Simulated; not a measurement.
# VF3K, a composed functional: a self-consistent calculation at fixed positions

Program: an electronic-structure code (development build), plane waves with its own PAW datasets. The cell is strained, with displaced atoms. It was generated, and needn't be a real material.

## Input

Lengths are in Å, energies in eV and positions fractional. Keys for the starting density, mixing and convergence are left out.

```yaml
crystal:
  lattice:
    - [4.204648, 0.018105, -0.028592]
    - [0.018105, 4.136552, -0.017874]
    - [-0.028592, -0.017874, 4.117775]
  atoms:
    - { symbol: V, position: [0.483507, 0.495974, 0.588328], spin: 2.0 }
    - { symbol: F, position: [0.575478, 0.471018, 0.999137] }
    - { symbol: F, position: [0.000193, 0.535468, 0.445838] }
    - { symbol: F, position: [0.492883, 0.989859, 0.441114] }
    - { symbol: K, position: [0.051612, 0.066855, 0.00116] }
kpoints:
  mp_grid: { grid: [3, 3, 3], shift: [0, 0, 0] }
magnetization:
  spin_polarized: true
scf:
  occupations: { method: fermi_dirac, width: 0.0116 }
hamiltonian:
  pseudopotentials: { kind: paw }
  xc:
    exchange: pbe
    correlation: pbe
    exx: { coeff: 0.221, omega: 0.246 }
basis:
  ecutwfc: 420
```

## Result

The hybrid ran on the mesh above. Its free energy and density were then corrected to a 4×4×5 mesh, by adding the change that a PBE run showed between the two meshes.

- Free energy: -6879.1479 eV per cell, -1375.8296 eV per atom (its zero depends on the PAW datasets)
- Valence electrons: 43
- k-points at the start of the run: 14
- Spin: collinear
- Total spin moment of the cell: about 3.0 μB

Electrons near each atom are the smooth valence density's integral over a sphere (radii in Å: V 1.40, F 0.96, K 1.40). The spheres may overlap, only waves up to 11 Å⁻¹ are summed, and the values aren't ionic charges. The spin moments are the program's own, from other spheres that don't overlap.

| Atom | Electrons | Spin moment, μB |
|---|---|---|
| V 1 | 12.63 | 1.90 |
| F 2 | 6.86 | 0.06 |
| F 3 | 6.74 | 0.02 |
| F 4 | 6.75 | 0.02 |
| K 5 | 7.86 | 0.01 |

Long-wave Fourier components of the smooth valence density, as its integral over the cell times exp(-iG·r), in electrons:

| h k l | d, Å | Re | Im |
|---|---|---|---|
| 1 0 0 | 4.204 | -9.46 | -0.52 |
| 0 1 0 | 4.136 | -10.2 | -2.20 |
| 0 0 1 | 4.117 | -7.60 | 0.84 |
| 1 0 -1 | 2.962 | 6.39 | 6.20 |
| 1 1 0 | 2.961 | 6.34 | -3.25 |
| 1 -1 0 | 2.936 | 6.70 | -3.32 |
| 0 1 -1 | 2.931 | 5.44 | 0.35 |
| 1 0 1 | 2.922 | 7.09 | -2.37 |
| 0 1 1 | 2.906 | 6.65 | -8.91 |
| 1 1 -1 | 2.422 | 10.8 | -12.5 |
| 1 -1 -1 | 2.394 | 11.2 | -9.14 |
| 1 -1 1 | 2.386 | 9.89 | 4.92 |
| 1 1 1 | 2.386 | 9.94 | 1.67 |
| 2 0 0 | 2.102 | 19.6 | -3.74 |

This state isn't known to be the ground state.
